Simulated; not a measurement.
# F6Cr2K2, PBE: a self-consistent calculation at fixed positions

Program: an electronic-structure code (development build), plane waves with its own PAW datasets. The cell is strained, with displaced atoms. It was generated, and needn't be a real material.

## Input

Lengths are in Å, energies in eV and positions fractional. Keys for the starting density, mixing and convergence are left out.

```yaml
crystal:
  lattice:
    - [-3.008594, 2.941234, 3.928711]
    - [2.997358, -2.999291, 3.964036]
    - [3.001899, 2.992596, -3.972513]
  atoms:
    - { symbol: F, position: [0.754173, 0.254761, 0.492097] }
    - { symbol: F, position: [0.257905, 0.741311, 0.506642] }
    - { symbol: Cr, position: [0.493995, 0.000322, 0.484441] }
    - { symbol: Cr, position: [0.000846, 0.503683, 0.495758] }
    - { symbol: K, position: [0.271117, 0.275454, 0.034651] }
    - { symbol: K, position: [0.727828, 0.729581, 0.955746] }
    - { symbol: F, position: [0.723676, 0.235439, 0.956177] }
    - { symbol: F, position: [0.227984, 0.269869, 0.499033] }
    - { symbol: F, position: [0.277433, 0.769381, 0.036876] }
    - { symbol: F, position: [0.756639, 0.732051, 0.506137] }
kpoints:
  mp_grid: { grid: [4, 4, 4], shift: [0.0, 0.5, 0.0] }
magnetization:
  spin_polarized: false
scf:
  occupations: { method: fermi_dirac }
  lower_state_search: "off"
hamiltonian:
  pseudopotentials: { kind: paw }
  xc: pbe
basis:
  ecutwfc: 420
```

## Result

- Free energy: -14684.9856 eV per cell, -1468.4986 eV per atom (its zero depends on the PAW datasets)
- Energy extrapolated to zero smearing: -14684.7517 eV per cell
- Valence electrons: 88
- k-points at the start of the run: 32
- Spin: not polarised

Electrons near each atom are the smooth valence density's integral over a sphere (radii in Å: F 0.96, Cr 1.40, K 1.40). The spheres may overlap, only waves up to 11 Å⁻¹ are summed, and the values aren't ionic charges.

| Atom | Electrons |
|---|---|
| F 1 | 6.75 |
| F 2 | 6.75 |
| Cr 3 | 13.63 |
| Cr 4 | 13.75 |
| K 5 | 7.84 |
| K 6 | 7.84 |
| F 7 | 6.71 |
| F 8 | 6.72 |
| F 9 | 6.73 |
| F 10 | 6.71 |

Long-wave Fourier components of the smooth valence density, as its integral over the cell times exp(-iG·r), in electrons:

| h k l | d, Å | Re | Im |
|---|---|---|---|
| 1 0 -1 | 4.783 | 1.30 | -0.42 |
| 0 1 -1 | 4.777 | 2.52 | 0.59 |
| 0 1 0 | 4.769 | -2.66 | 0.24 |
| 1 0 0 | 4.709 | -3.00 | -0.41 |
| 1 -1 0 | 4.223 | -22.0 | 0.75 |
| 0 0 1 | 4.214 | -22.5 | -0.58 |
| 1 1 -1 | 3.946 | 21.5 | -0.15 |
| 1 -1 -1 | 3.000 | 17.9 | -1.99 |
| 1 -1 1 | 2.967 | 18.0 | 0.92 |
| 1 1 -2 | 2.898 | -17.3 | 1.10 |
| 0 2 -1 | 2.896 | -17.7 | 3.05 |
| 2 0 -1 | 2.871 | -17.4 | 1.42 |
| 1 1 0 | 2.862 | -17.2 | -0.87 |
| 1 -2 0 | 2.540 | -3.99 | -0.32 |

This state isn't known to be the ground state.
